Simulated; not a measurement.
# ReF6Rb2, PBE: a self-consistent calculation at fixed positions

Program: an electronic-structure code (development build), plane waves with its own PAW datasets. The cell is a known structure type with other elements put in, then strained and with its atoms displaced. It was generated, and needn't be a real material.

## Input

Lengths are in Å, energies in eV and positions fractional. Keys for the starting density, mixing and convergence are left out.

```yaml
crystal:
  lattice:
    - [2.989069, 5.152749, 0.01017]
    - [-2.99908, 5.158529, 0.010699]
    - [-0.000412, 0.009389, 4.644983]
  atoms:
    - { symbol: Re, position: [0.992759, 0.000563, 0.003356] }
    - { symbol: F, position: [0.323237, 0.839709, 0.23417] }
    - { symbol: F, position: [0.845848, 0.313913, 0.242152] }
    - { symbol: F, position: [0.837671, 0.836341, 0.236582] }
    - { symbol: F, position: [0.157589, 0.160374, 0.749393] }
    - { symbol: F, position: [0.168027, 0.671405, 0.757967] }
    - { symbol: F, position: [0.681495, 0.160296, 0.780941] }
    - { symbol: Rb, position: [0.332853, 0.332844, 0.312819] }
    - { symbol: Rb, position: [0.681775, 0.657917, 0.710859] }
kpoints:
  mp_grid: { grid: [4, 4, 4], shift: [0.5, 0.0, 0.0] }
magnetization:
  spin_polarized: false
scf:
  occupations: { method: gaussian, width: 0.0519 }
  lower_state_search: "off"
hamiltonian:
  pseudopotentials: { kind: paw }
  xc: pbe
basis:
  ecutwfc: 420
```

## Result

- Free energy: -22257.1440 eV per cell, -2473.0160 eV per atom (its zero depends on the PAW datasets)
- Energy extrapolated to zero smearing: -22257.1204 eV per cell
- Valence electrons: 75
- k-points at the start of the run: 32
- Spin: not polarised

Electrons near each atom are the smooth valence density's integral over a sphere (radii in Å: Re 1.40, F 0.96, Rb 1.40). The spheres may overlap, only waves up to 11 Å⁻¹ are summed, and the values aren't ionic charges.

| Atom | Electrons |
|---|---|
| Re 1 | 13.95 |
| F 2 | 6.70 |
| F 3 | 6.72 |
| F 4 | 6.72 |
| F 5 | 6.70 |
| F 6 | 6.69 |
| F 7 | 6.74 |
| Rb 8 | 7.48 |
| Rb 9 | 7.47 |

Long-wave Fourier components of the smooth valence density, as its integral over the cell times exp(-iG·r), in electrons:

| h k l | d, Å | Re | Im |
|---|---|---|---|
| 0 1 0 | 5.183 | 12.9 | -0.41 |
| 1 0 0 | 5.174 | 13.9 | 0.62 |
| 1 1 0 | 5.156 | 13.0 | 0.35 |
| 0 0 1 | 4.645 | 10.2 | 0.00 |
| 0 1 1 | 3.463 | 12.9 | -0.40 |
| 1 0 1 | 3.460 | 11.5 | 1.94 |
| 1 1 1 | 3.458 | 10.5 | 0.55 |
| 0 1 -1 | 3.455 | 10.4 | 1.55 |
| 1 0 -1 | 3.453 | 9.25 | 1.86 |
| 1 1 -1 | 3.444 | 12.9 | 0.81 |
| 1 -1 0 | 2.994 | 5.57 | 0.97 |
| 1 2 0 | 2.983 | 5.49 | -0.67 |
| 2 1 0 | 2.978 | 5.45 | -0.38 |
| 0 2 0 | 2.591 | -11.2 | -0.91 |

This state isn't known to be the ground state.
